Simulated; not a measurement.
# Ir4Pr2, PBE: a self-consistent calculation at fixed positions

Program: an electronic-structure code (development build), plane waves with its own PAW datasets. The cell is a known structure type with other elements put in, at an estimated volume. It was generated, and needn't be a real material.

## Input

Lengths are in Å, energies in eV and positions fractional. Keys for the starting density, mixing and convergence are left out.

```yaml
crystal:
  lattice:
    - [0.0, 3.872464, 3.872464]
    - [3.872464, 0.0, 3.872464]
    - [3.872464, 3.872464, 0.0]
  atoms:
    - { symbol: Ir, position: [0.625, 0.625, 0.625] }
    - { symbol: Ir, position: [0.125, 0.625, 0.625] }
    - { symbol: Ir, position: [0.625, 0.625, 0.125] }
    - { symbol: Ir, position: [0.625, 0.125, 0.625] }
    - { symbol: Pr, position: [0.0, 0.0, 0.0] }
    - { symbol: Pr, position: [0.25, 0.25, 0.25] }
kpoints:
  mp_grid: { grid: [4, 4, 4], shift: [0.0, 0.0, 0.0] }
magnetization:
  spin_polarized: false
scf:
  occupations: { method: fermi_dirac }
  lower_state_search: "off"
hamiltonian:
  pseudopotentials: { kind: paw }
  xc: pbe
basis:
  ecutwfc: 420
```

## Result

- Free energy: -61614.0931 eV per cell, -10269.0155 eV per atom (its zero depends on the PAW datasets)
- Energy extrapolated to zero smearing: -61613.7304 eV per cell
- Valence electrons: 94
- k-points at the start of the run: 8
- Spin: not polarised

Electrons near each atom are the smooth valence density's integral over a sphere (radii in Å: Ir 1.40, Pr 1.40). The spheres may overlap, only waves up to 11 Å⁻¹ are summed, and the values aren't ionic charges.

| Atom | Electrons |
|---|---|
| Ir 1 | 15.98 |
| Ir 2 | 15.98 |
| Ir 3 | 15.98 |
| Ir 4 | 15.98 |
| Pr 5 | 10.49 |
| Pr 6 | 10.49 |

Long-wave Fourier components of the smooth valence density, as its integral over the cell times exp(-iG·r), in electrons:

| h k l | d, Å | Re | Im |
|---|---|---|---|
| 0 1 0 | 4.471 | -10.1 | 10.1 |
| 1 0 0 | 4.471 | -10.1 | 10.1 |
| 1 1 1 | 4.471 | -10.1 | -10.1 |
| 0 0 1 | 4.471 | -10.1 | 10.1 |
| 1 2 1 | 2.738 | 9.48 | 0.00 |
| 2 1 1 | 2.738 | 9.48 | 0.00 |
| 1 1 2 | 2.738 | 9.48 | 0.00 |
| 1 -1 0 | 2.738 | 9.48 | 0.00 |
| 0 1 -1 | 2.738 | 9.48 | 0.00 |
| 1 0 -1 | 2.738 | 9.48 | 0.00 |
| 1 2 2 | 2.335 | 14.0 | -14.0 |
| 2 1 2 | 2.335 | 14.0 | -14.0 |
| 0 2 1 | 2.335 | 14.0 | 14.0 |
| 2 0 1 | 2.335 | 14.0 | 14.0 |

This state isn't known to be the ground state.
